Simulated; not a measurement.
# TmMg, PBE: a self-consistent calculation at fixed positions

Program: an electronic-structure code (development build), plane waves with its own PAW datasets. The cell matches entry 1522292 of the Crystallography Open Database, at 1.043 times its volume per atom.

## Input

Lengths are in Å, energies in eV and positions fractional. Keys for the starting density, mixing and convergence are left out.

```yaml
crystal:
  lattice:
    - [3.758979, 0.0, 0.0]
    - [0.0, 3.758979, 0.0]
    - [0.0, 0.0, 3.758979]
  atoms:
    - { symbol: Tm, position: [0.5, 0.5, 0.5] }
    - { symbol: Mg, position: [0.0, 0.0, 0.0] }
kpoints:
  mp_grid: { grid: [5, 5, 5], shift: [0.5, 0.5, 0.5] }
magnetization:
  spin_polarized: false
scf:
  occupations: { method: fermi_dirac }
  lower_state_search: "off"
hamiltonian:
  pseudopotentials: { kind: paw }
  xc: pbe
basis:
  ecutwfc: 420
```

## Result

- Free energy: -14835.3793 eV per cell, -7417.6897 eV per atom (its zero depends on the PAW datasets)
- Energy extrapolated to zero smearing: -14835.1899 eV per cell
- Valence electrons: 33
- k-points at the start of the run: 10
- Spin: not polarised

Electrons near each atom are the smooth valence density's integral over a sphere (radii in Å: Tm 1.40, Mg 1.40). The spheres may overlap, only waves up to 11 Å⁻¹ are summed, and the values aren't ionic charges.

| Atom | Electrons |
|---|---|
| Tm 1 | 20.89 |
| Mg 2 | 8.97 |

Long-wave Fourier components of the smooth valence density, as its integral over the cell times exp(-iG·r), in electrons:

| h k l | d, Å | Re | Im |
|---|---|---|---|
| 0 0 1 | 3.759 | -9.82 | 0.00 |
| 0 1 0 | 3.759 | -9.82 | 0.00 |
| 1 0 0 | 3.759 | -9.82 | 0.00 |
| 0 1 1 | 2.658 | 21.3 | 0.00 |
| 0 1 -1 | 2.658 | 21.3 | 0.00 |
| 1 0 1 | 2.658 | 21.3 | 0.00 |
| 1 0 -1 | 2.658 | 21.3 | 0.00 |
| 1 1 0 | 2.658 | 21.3 | 0.00 |
| 1 -1 0 | 2.658 | 21.3 | 0.00 |
| 1 1 1 | 2.170 | -6.66 | 0.00 |
| 1 1 -1 | 2.170 | -6.66 | 0.00 |
| 1 -1 1 | 2.170 | -6.66 | 0.00 |
| 1 -1 -1 | 2.170 | -6.66 | 0.00 |
| 0 0 2 | 1.879 | 16.5 | 0.00 |

This state isn't known to be the ground state.
